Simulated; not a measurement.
# La3Br3Ga, r2SCAN: a self-consistent calculation at fixed positions

Program: an electronic-structure code (development build), plane waves with its own PAW datasets. The cell is strained, with displaced atoms. It was generated, and needn't be a real material.

## Input

Lengths are in Å, energies in eV and positions fractional. Keys for the starting density, mixing and convergence are left out.

```yaml
crystal:
  lattice:
    - [6.223988, -0.000402, 0.048029]
    - [-0.000402, 6.293107, 0.160782]
    - [0.048029, 0.160782, 6.001568]
  atoms:
    - { symbol: La, position: [0.50294, 0.51474, 0.009717] }
    - { symbol: La, position: [0.025164, 0.501488, 0.503485] }
    - { symbol: La, position: [0.532492, 0.032305, 0.498883] }
    - { symbol: Br, position: [0.459374, 0.004356, 0.012994] }
    - { symbol: Br, position: [0.007145, 0.481929, 0.040027] }
    - { symbol: Br, position: [0.980039, 0.021262, 0.481234] }
    - { symbol: Ga, position: [0.476651, 0.524302, 0.520605] }
kpoints:
  mp_grid: { grid: [3, 3, 3], shift: [0.5, 0.5, 0.5] }
magnetization:
  spin_polarized: false
scf:
  occupations: { method: fermi_dirac }
  lower_state_search: "off"
hamiltonian:
  pseudopotentials: { kind: paw }
  xc: r2scan
basis:
  ecutwfc: 500
```

## Result

- Free energy: -30973.4031 eV per cell, -4424.7719 eV per atom (its zero depends on the PAW datasets)
- Energy extrapolated to zero smearing: -30973.3345 eV per cell
- Valence electrons: 67
- k-points at the start of the run: 14
- Spin: not polarised

Electrons near each atom are the smooth valence density's integral over a sphere (radii in Å: La 1.40, Br 1.40, Ga 1.40). The spheres may overlap, only waves up to 11 Å⁻¹ are summed, and the values aren't ionic charges.

| Atom | Electrons |
|---|---|
| La 1 | 8.19 |
| La 2 | 8.20 |
| La 3 | 8.20 |
| Br 4 | 6.17 |
| Br 5 | 6.21 |
| Br 6 | 6.18 |
| Ga 7 | 12.17 |

Long-wave Fourier components of the smooth valence density, as its integral over the cell times exp(-iG·r), in electrons:

| h k l | d, Å | Re | Im |
|---|---|---|---|
| 0 1 0 | 6.287 | -14.7 | -0.60 |
| 1 0 0 | 6.223 | -14.3 | -2.24 |
| 0 0 1 | 5.995 | -14.6 | -1.38 |
| 0 1 1 | 4.457 | -0.33 | -0.76 |
| 1 -1 0 | 4.424 | -0.43 | 5.39 |
| 1 1 0 | 4.421 | 0.64 | 1.48 |
| 1 0 1 | 4.352 | 0.01 | -2.76 |
| 1 0 -1 | 4.284 | -0.19 | 1.60 |
| 0 1 -1 | 4.229 | 0.83 | 1.09 |
| 1 1 1 | 3.643 | -6.23 | -2.85 |
| 1 -1 -1 | 3.604 | -4.74 | -6.51 |
| 1 -1 1 | 3.517 | -5.14 | -3.09 |
| 1 1 -1 | 3.479 | -5.89 | -6.05 |
| 0 2 0 | 3.143 | 30.6 | -5.57 |

This state isn't known to be the ground state.
